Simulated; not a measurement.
# SrS, a composed functional: a self-consistent calculation at fixed positions

Program: an electronic-structure code (development build), plane waves with its own PAW datasets. The cell is a known structure type with other elements put in, at an estimated volume. It was generated, and needn't be a real material.

## Input

Lengths are in Å, energies in eV and positions fractional. Keys for the starting density, mixing and convergence are left out.

```yaml
crystal:
  lattice:
    - [0.0, 3.018434, 3.018434]
    - [3.018434, 0.0, 3.018434]
    - [3.018434, 3.018434, 0.0]
  atoms:
    - { symbol: Sr, position: [0.0, 0.0, 0.0] }
    - { symbol: S, position: [0.5, 0.5, 0.5] }
kpoints:
  mp_grid: { grid: [3, 3, 3], shift: [0, 0, 0] }
magnetization:
  spin_polarized: false
scf:
  occupations: { method: fermi_dirac, width: 0.1181 }
hamiltonian:
  pseudopotentials: { kind: paw }
  xc:
    exchange: pbe
    correlation: pbe
    exx: [{ coeff: 0.392, omega: 1.104 }, { coeff: 0.129 }]
basis:
  ecutwfc: 420
```

## Result

The hybrid ran on the mesh above. Its free energy and density were then corrected to a 5×5×5 mesh, by adding the change that a PBE run showed between the two meshes.

- Free energy: -4454.7889 eV per cell, -2227.3945 eV per atom (its zero depends on the PAW datasets)
- Valence electrons: 16
- k-points at the start of the run: 4
- Spin: not polarised

Electrons near each atom are the smooth valence density's integral over a sphere (radii in Å: Sr 1.40, S 1.32). The spheres may overlap, only waves up to 11 Å⁻¹ are summed, and the values aren't ionic charges.

| Atom | Electrons |
|---|---|
| Sr 1 | 8.02 |
| S 2 | 5.38 |

Long-wave Fourier components of the smooth valence density, as its integral over the cell times exp(-iG·r), in electrons:

| h k l | d, Å | Re | Im |
|---|---|---|---|
| 0 0 1 | 3.485 | 2.02 | 0.00 |
| 0 1 0 | 3.485 | 2.02 | 0.00 |
| 1 0 0 | 3.485 | 2.02 | 0.00 |
| 1 1 1 | 3.485 | 2.02 | 0.00 |
| 0 1 1 | 3.018 | 7.43 | 0.00 |
| 1 0 1 | 3.018 | 7.43 | 0.00 |
| 1 1 0 | 3.018 | 7.43 | 0.00 |
| 0 1 -1 | 2.134 | 3.70 | 0.00 |
| 1 0 -1 | 2.134 | 3.70 | 0.00 |
| 1 1 2 | 2.134 | 3.70 | 0.00 |
| 1 2 1 | 2.134 | 3.70 | 0.00 |
| 1 -1 0 | 2.134 | 3.70 | 0.00 |
| 2 1 1 | 2.134 | 3.70 | 0.00 |
| 0 1 2 | 1.820 | 1.41 | 0.00 |

This state isn't known to be the ground state.
